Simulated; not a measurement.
# Li4, r2SCAN: a self-consistent calculation at fixed positions

Program: an electronic-structure code (development build), plane waves with its own PAW datasets. The cell is strained, with displaced atoms. It was generated, and needn't be a real material.

## Input

Lengths are in Å, energies in eV and positions fractional. Keys for the starting density, mixing and convergence are left out.

```yaml
crystal:
  lattice:
    - [-2.145549, 0.001306, 2.146703]
    - [2.138774, -4.295722, 2.137316]
    - [2.142584, 4.302144, 2.146351]
  atoms:
    - { symbol: Li, position: [0.14343, 0.011105, 0.999844] }
    - { symbol: Li, position: [0.982915, 0.410575, 0.453712] }
    - { symbol: Li, position: [0.509465, 0.949595, 0.478744] }
    - { symbol: Li, position: [0.452297, 0.409624, 0.974249] }
kpoints:
  mp_grid: { grid: [6, 4, 4], shift: [0.0, 0.5, 0.0] }
magnetization:
  spin_polarized: false
scf:
  occupations: { method: fermi_dirac }
  lower_state_search: "off"
hamiltonian:
  pseudopotentials: { kind: paw }
  xc: r2scan
basis:
  ecutwfc: 500
```

## Result

- Free energy: -820.1972 eV per cell, -205.0493 eV per atom (its zero depends on the PAW datasets)
- Energy extrapolated to zero smearing: -820.1666 eV per cell
- Valence electrons: 12
- k-points at the start of the run: 48
- Spin: not polarised

Electrons near each atom are the smooth valence density's integral over a sphere (radii in Å: Li 1.40). The spheres may overlap, only waves up to 11 Å⁻¹ are summed, and the values aren't ionic charges.

| Atom | Electrons |
|---|---|
| Li 1 | 2.55 |
| Li 2 | 2.53 |
| Li 3 | 2.50 |
| Li 4 | 2.54 |

Long-wave Fourier components of the smooth valence density, as its integral over the cell times exp(-iG·r), in electrons:

| h k l | d, Å | Re | Im |
|---|---|---|---|
| 0 0 1 | 4.956 | 0.10 | -0.62 |
| 0 1 0 | 4.946 | 0.62 | -2.00 |
| 0 1 -1 | 4.299 | 0.14 | -0.85 |
| 1 0 0 | 3.035 | -0.60 | -1.58 |
| 0 1 1 | 3.028 | 0.00 | -0.73 |
| 0 1 -2 | 2.593 | 0.05 | -0.40 |
| 1 0 1 | 2.589 | -0.32 | -2.52 |
| 0 2 -1 | 2.588 | -0.02 | -0.89 |
| 1 0 -1 | 2.587 | -0.61 | -1.54 |
| 1 -1 0 | 2.587 | -0.33 | -0.32 |
| 1 1 0 | 2.587 | -0.90 | -1.54 |
| 1 -1 1 | 2.480 | 5.88 | -2.02 |
| 1 1 -1 | 2.478 | 5.28 | 0.52 |
| 0 0 2 | 2.478 | 6.11 | 1.85 |

This state isn't known to be the ground state.
